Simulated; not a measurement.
# InRb2Br6, a composed functional: a self-consistent calculation at fixed positions

Program: an electronic-structure code (development build), plane waves with its own PAW datasets. The cell is a known structure type with other elements put in, then strained and with its atoms displaced. It was generated, and needn't be a real material.

## Input

Lengths are in Å, energies in eV and positions fractional. Keys for the starting density, mixing and convergence are left out.

```yaml
crystal:
  lattice:
    - [-0.050441, 5.160092, 5.171399]
    - [5.122064, -0.068823, 5.189781]
    - [5.070048, 5.126458, -0.016806]
  atoms:
    - { symbol: In, position: [0.019344, 0.993824, 0.98442] }
    - { symbol: Rb, position: [0.258664, 0.246489, 0.25538] }
    - { symbol: Rb, position: [0.743837, 0.749729, 0.754552] }
    - { symbol: Br, position: [0.764266, 0.242386, 0.235369] }
    - { symbol: Br, position: [0.235283, 0.760802, 0.229484] }
    - { symbol: Br, position: [0.242128, 0.764875, 0.759246] }
    - { symbol: Br, position: [0.775744, 0.23834, 0.757886] }
    - { symbol: Br, position: [0.242382, 0.242099, 0.773095] }
    - { symbol: Br, position: [0.766642, 0.754977, 0.241418] }
kpoints:
  mp_grid: { grid: [3, 3, 3], shift: [0.5, 0.5, 0.5] }
magnetization:
  spin_polarized: false
scf:
  occupations: { method: fermi_dirac }
  lower_state_search: "off"
hamiltonian:
  pseudopotentials: { kind: paw }
  xc:
    exchange: { pbe: { weight: 1.0, kappa: 0.968, mu: 0.1544 } }
    correlation: pbesol
basis:
  ecutwfc: 420
```

## Result

- Free energy: -28568.0723 eV per cell, -3174.2303 eV per atom (its zero depends on the PAW datasets)
- Energy extrapolated to zero smearing: -28567.9511 eV per cell
- Valence electrons: 73
- k-points at the start of the run: 14
- Spin: not polarised

Electrons near each atom are the smooth valence density's integral over a sphere (radii in Å: In 1.40, Rb 1.40, Br 1.40). The spheres may overlap, only waves up to 11 Å⁻¹ are summed, and the values aren't ionic charges.

| Atom | Electrons |
|---|---|
| In 1 | 11.99 |
| Rb 2 | 7.45 |
| Rb 3 | 7.45 |
| Br 4 | 6.08 |
| Br 5 | 6.17 |
| Br 6 | 6.22 |
| Br 7 | 6.14 |
| Br 8 | 6.14 |
| Br 9 | 6.09 |

Long-wave Fourier components of the smooth valence density, as its integral over the cell times exp(-iG·r), in electrons:

| h k l | d, Å | Re | Im |
|---|---|---|---|
| 0 1 0 | 6.015 | 13.1 | 0.41 |
| 1 0 0 | 5.987 | 13.3 | -1.40 |
| 0 0 1 | 5.934 | 13.8 | 1.06 |
| 1 1 1 | 5.908 | 14.1 | 0.13 |
| 1 1 0 | 5.189 | 7.69 | -1.50 |
| 1 0 1 | 5.177 | 7.94 | -0.59 |
| 0 1 1 | 5.120 | 7.65 | 1.80 |
| 0 1 -1 | 3.677 | 11.4 | -0.52 |
| 1 -1 0 | 3.677 | 11.3 | -1.64 |
| 2 1 1 | 3.652 | 11.4 | -0.72 |
| 1 2 1 | 3.645 | 11.3 | 1.21 |
| 1 0 -1 | 3.644 | 11.1 | -2.09 |
| 1 1 2 | 3.605 | 11.3 | -0.73 |
| 1 -1 1 | 3.142 | 6.29 | -0.51 |

This state isn't known to be the ground state.
